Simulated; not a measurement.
# ErAs, r2SCAN: a self-consistent calculation at fixed positions

Program: an electronic-structure code (development build), plane waves with its own PAW datasets. The cell is a known structure type with other elements put in, then strained and with its atoms displaced. It was generated, and needn't be a real material.

## Input

Lengths are in Å, energies in eV and positions fractional. Keys for the starting density, mixing and convergence are left out.

```yaml
crystal:
  lattice:
    - [-0.011287, 2.906047, 2.892305]
    - [2.913437, -0.018385, 2.899403]
    - [2.916437, 2.916144, -0.021385]
  atoms:
    - { symbol: Er, position: [0.983072, 0.090986, 0.975349] }
    - { symbol: As, position: [0.46235, 0.496651, 0.502751] }
kpoints:
  mp_grid: { grid: [5, 5, 5], shift: [0.5, 0.0, 0.5] }
magnetization:
  spin_polarized: false
scf:
  occupations: { method: methfessel_paxton, width: 0.0579 }
hamiltonian:
  pseudopotentials: { kind: paw }
  xc: r2scan
basis:
  ecutwfc: 500
```

## Result

- Free energy: -16963.6051 eV per cell, -8481.8025 eV per atom (its zero depends on the PAW datasets)
- Energy extrapolated to zero smearing: -16963.6020 eV per cell
- Valence electrons: 37
- k-points at the start of the run: 63
- Spin: not polarised

Electrons near each atom are the smooth valence density's integral over a sphere (radii in Å: Er 1.40, As 1.40). The spheres may overlap, only waves up to 11 Å⁻¹ are summed, and the values aren't ionic charges.

| Atom | Electrons |
|---|---|
| Er 1 | 19.98 |
| As 2 | 14.28 |

Long-wave Fourier components of the smooth valence density, as its integral over the cell times exp(-iG·r), in electrons:

| h k l | d, Å | Re | Im |
|---|---|---|---|
| 0 0 1 | 3.380 | 4.44 | 2.60 |
| 0 1 0 | 3.376 | 2.14 | -8.68 |
| 1 0 0 | 3.365 | 4.83 | -0.92 |
| 1 1 1 | 3.347 | 4.18 | -7.35 |
| 0 1 1 | 2.921 | 23.0 | -5.71 |
| 1 0 1 | 2.920 | 23.5 | 5.84 |
| 1 1 0 | 2.906 | 22.2 | -3.80 |
| 0 1 -1 | 2.070 | 15.3 | -6.77 |
| 1 -1 0 | 2.068 | 15.5 | 8.24 |
| 1 0 -1 | 2.065 | 17.7 | 1.33 |
| 1 1 2 | 2.062 | 17.6 | -0.02 |
| 1 2 1 | 2.055 | 13.8 | -6.25 |
| 2 1 1 | 2.050 | 16.8 | 1.21 |
| 1 -1 1 | 1.766 | -0.18 | 5.31 |

This state isn't known to be the ground state.
